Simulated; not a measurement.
# Rh2F6, PBE: a self-consistent calculation at fixed positions

Program: an electronic-structure code (development build), plane waves with its own PAW datasets. The cell is a known structure type with other elements put in, then strained and with its atoms displaced. It was generated, and needn't be a real material.

## Input

Lengths are in Å, energies in eV and positions fractional. Keys for the starting density, mixing and convergence are left out.

```yaml
crystal:
  lattice:
    - [0.070211, -2.849246, 4.259977]
    - [2.187928, -1.652607, -4.209905]
    - [3.189824, 1.613768, 4.27679]
  atoms:
    - { symbol: Rh, position: [0.981206, 0.988855, 0.005732] }
    - { symbol: Rh, position: [0.499118, 0.509068, 0.506467] }
    - { symbol: F, position: [0.431796, 0.926266, 0.748614] }
    - { symbol: F, position: [0.083885, 0.254676, 0.765544] }
    - { symbol: F, position: [0.743323, 0.588874, 0.743402] }
    - { symbol: F, position: [0.601322, 0.077621, 0.250496] }
    - { symbol: F, position: [0.923003, 0.770913, 0.261515] }
    - { symbol: F, position: [0.236456, 0.405752, 0.258139] }
kpoints:
  mp_grid: { grid: [4, 5, 4], shift: [0.5, 0.0, 0.5] }
magnetization:
  spin_polarized: false
scf:
  occupations: { method: fermi_dirac }
  lower_state_search: "off"
hamiltonian:
  pseudopotentials: { kind: paw }
  xc: pbe
basis:
  ecutwfc: 420
```

## Result

- Free energy: -17651.1181 eV per cell, -2206.3898 eV per atom (its zero depends on the PAW datasets)
- Energy extrapolated to zero smearing: -17651.1085 eV per cell
- Valence electrons: 76
- k-points at the start of the run: 40
- Spin: not polarised

Electrons near each atom are the smooth valence density's integral over a sphere (radii in Å: Rh 1.40, F 0.96). The spheres may overlap, only waves up to 11 Å⁻¹ are summed, and the values aren't ionic charges.

| Atom | Electrons |
|---|---|
| Rh 1 | 16.35 |
| Rh 2 | 16.17 |
| F 3 | 6.66 |
| F 4 | 6.65 |
| F 5 | 6.68 |
| F 6 | 6.71 |
| F 7 | 6.65 |
| F 8 | 6.65 |

Long-wave Fourier components of the smooth valence density, as the integral over the cell of the density times exp(-iG·r), in electrons:

| h k l | d, Å | Re | Im |
|---|---|---|---|
| 0 0 1 | 4.615 | -0.50 | 0.05 |
| 1 -1 1 | 4.245 | 0.56 | 0.50 |
| 1 0 0 | 4.192 | 0.40 | 2.31 |
| 0 1 0 | 4.098 | 1.20 | 1.25 |
| 1 0 1 | 3.744 | 24.2 | -1.38 |
| 0 1 -1 | 3.716 | 24.5 | 1.09 |
| 1 -1 0 | 3.647 | 24.5 | 3.09 |
| 1 -1 2 | 2.776 | 18.0 | -0.91 |
| 1 0 -1 | 2.708 | 19.3 | 2.84 |
| 0 1 1 | 2.667 | 19.1 | -2.27 |
| 2 -1 1 | 2.562 | 2.79 | 2.15 |
| 1 1 0 | 2.518 | 2.99 | 1.81 |
| 1 -2 1 | 2.510 | 4.66 | 0.08 |
| 0 1 -2 | 2.363 | -1.80 | 1.28 |

This state isn't known to be the ground state.
